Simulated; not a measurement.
# Ho2O2Cl2, PBE: a self-consistent calculation at fixed positions

Program: an electronic-structure code (development build), plane waves with its own PAW datasets. The cell is strained, with displaced atoms. It was generated, and needn't be a real material.

## Input

Lengths are in Å, energies in eV and positions fractional. Keys for the starting density, mixing and convergence are left out.

```yaml
crystal:
  lattice:
    - [3.955271, -0.000587, -0.009006]
    - [-0.000587, 3.98392, 0.066121]
    - [-0.015274, 0.112133, 6.729971]
  atoms:
    - { symbol: Ho, position: [0.00372, 0.498298, 0.177802] }
    - { symbol: Ho, position: [0.510846, 0.00461, 0.840633] }
    - { symbol: O, position: [0.997681, 0.992116, 0.000175] }
    - { symbol: O, position: [0.491201, 0.503528, 0.003668] }
    - { symbol: Cl, position: [0.999329, 0.487422, 0.62749] }
    - { symbol: Cl, position: [0.505531, 0.997438, 0.374573] }
kpoints:
  mp_grid: { grid: [5, 5, 3], shift: [0.0, 0.0, 0.0] }
magnetization:
  spin_polarized: false
scf:
  occupations: { method: fermi_dirac, width: 0.085 }
  lower_state_search: "off"
hamiltonian:
  pseudopotentials: { kind: paw }
  xc: pbe
basis:
  ecutwfc: 420
```

## Result

- Free energy: -25938.6629 eV per cell, -4323.1105 eV per atom (its zero depends on the PAW datasets)
- Energy extrapolated to zero smearing: -25938.1376 eV per cell
- Valence electrons: 68
- k-points at the start of the run: 38
- Spin: not polarised

Electrons near each atom are the smooth valence density's integral over a sphere (radii in Å: Ho 1.40, O 0.95, Cl 1.28). The spheres may overlap, only waves up to 11 Å⁻¹ are summed, and the values aren't ionic charges.

| Atom | Electrons |
|---|---|
| Ho 1 | 18.88 |
| Ho 2 | 18.93 |
| O 3 | 5.67 |
| O 4 | 5.67 |
| Cl 5 | 6.23 |
| Cl 6 | 6.23 |

Long-wave Fourier components of the smooth valence density, as its integral over the cell times exp(-iG·r), in electrons:

| h k l | d, Å | Re | Im |
|---|---|---|---|
| 0 0 1 | 6.727 | 21.2 | -1.14 |
| 0 1 0 | 3.982 | -0.01 | -0.57 |
| 1 0 0 | 3.955 | 0.05 | 0.68 |
| 0 1 1 | 3.478 | 1.96 | 20.0 |
| 1 0 -1 | 3.416 | -0.36 | 19.4 |
| 1 0 1 | 3.403 | -2.48 | -19.3 |
| 0 1 -1 | 3.378 | 0.92 | -19.3 |
| 0 0 2 | 3.364 | -5.42 | 1.51 |
| 1 -1 0 | 2.807 | -23.5 | 1.53 |
| 1 1 0 | 2.806 | -23.4 | 1.63 |
| 1 -1 -1 | 2.615 | 0.25 | -0.21 |
| 0 1 2 | 2.613 | 2.44 | 27.1 |
| 1 1 1 | 2.609 | -0.46 | 1.87 |
| 1 1 -1 | 2.571 | 0.77 | 0.59 |

This state isn't known to be the ground state.
